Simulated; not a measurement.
# AuCrS2, a composed functional: a self-consistent calculation at fixed positions

Program: an electronic-structure code (development build), plane waves with its own PAW datasets. The cell is strained, with displaced atoms. It was generated, and needn't be a real material.

## Input

Lengths are in Å, energies in eV and positions fractional. Keys for the starting density, mixing and convergence are left out.

```yaml
crystal:
  lattice:
    - [1.755593, 3.086077, 0.025939]
    - [-1.774424, 3.096949, -0.003006]
    - [-1.70868, 1.063139, 7.12179]
  atoms:
    - { symbol: Au, position: [0.761099, 0.323018, 0.52273], spin: 0.0 }
    - { symbol: Cr, position: [0.36195, 0.332824, 0.983822], spin: 3.0 }
    - { symbol: S, position: [0.941362, 0.196839, 0.808016], spin: 0.0 }
    - { symbol: S, position: [0.654327, 0.534629, 0.200864], spin: 0.0 }
kpoints:
  mp_grid: { grid: [6, 6, 3], shift: [0, 0, 0] }
magnetization:
  spin_polarized: true
scf:
  occupations: { method: fermi_dirac }
hamiltonian:
  pseudopotentials: { kind: paw }
  xc:
    exchange: pbe
    correlation: pbe
    exx: { coeff: 0.349, omega: 0.136 }
basis:
  ecutwfc: 420
```

## Result

- Free energy: -18337.5082 eV per cell, -4584.3771 eV per atom (its zero depends on the PAW datasets)
- Energy extrapolated to zero smearing: -18337.5082 eV per cell
- Valence electrons: 45
- k-points at the start of the run: 56
- Spin: collinear
- Total spin moment of the cell: about 3.0 μB

Electrons near each atom are the smooth valence density's integral over a sphere (radii in Å: Au 1.40, Cr 1.40, S 1.32). The spheres may overlap, only waves up to 11 Å⁻¹ are summed, and the values aren't ionic charges. The spin moments are the program's own, from other spheres that don't overlap.

| Atom | Electrons | Spin moment, μB |
|---|---|---|
| Au 1 | 18.14 | -0.02 |
| Cr 2 | 13.21 | 2.85 |
| S 3 | 5.86 | -0.09 |
| S 4 | 5.48 | -0.09 |

Long-wave Fourier components of the smooth valence density, as its integral over the cell times exp(-iG·r), in electrons:

| h k l | d, Å | Re | Im |
|---|---|---|---|
| 0 0 1 | 7.132 | -0.97 | 3.61 |
| 0 0 2 | 3.566 | 17.6 | -1.48 |
| 1 1 0 | 3.056 | 9.87 | -1.75 |
| 0 1 1 | 3.038 | 5.33 | 3.76 |
| 1 0 0 | 3.034 | -4.22 | 7.81 |
| 1 1 1 | 2.976 | -12.6 | 14.8 |
| 0 1 0 | 2.962 | -11.3 | -20.2 |
| 1 0 -1 | 2.925 | -6.44 | -20.3 |
| 1 0 1 | 2.675 | -5.88 | -13.6 |
| 1 1 -1 | 2.668 | -10.6 | 10.5 |
| 0 1 2 | 2.653 | -7.01 | -13.0 |
| 1 1 2 | 2.515 | 1.02 | 2.49 |
| 0 1 -1 | 2.509 | -4.02 | -0.04 |
| 1 0 -2 | 2.466 | -9.26 | 1.19 |

This state isn't known to be the ground state.
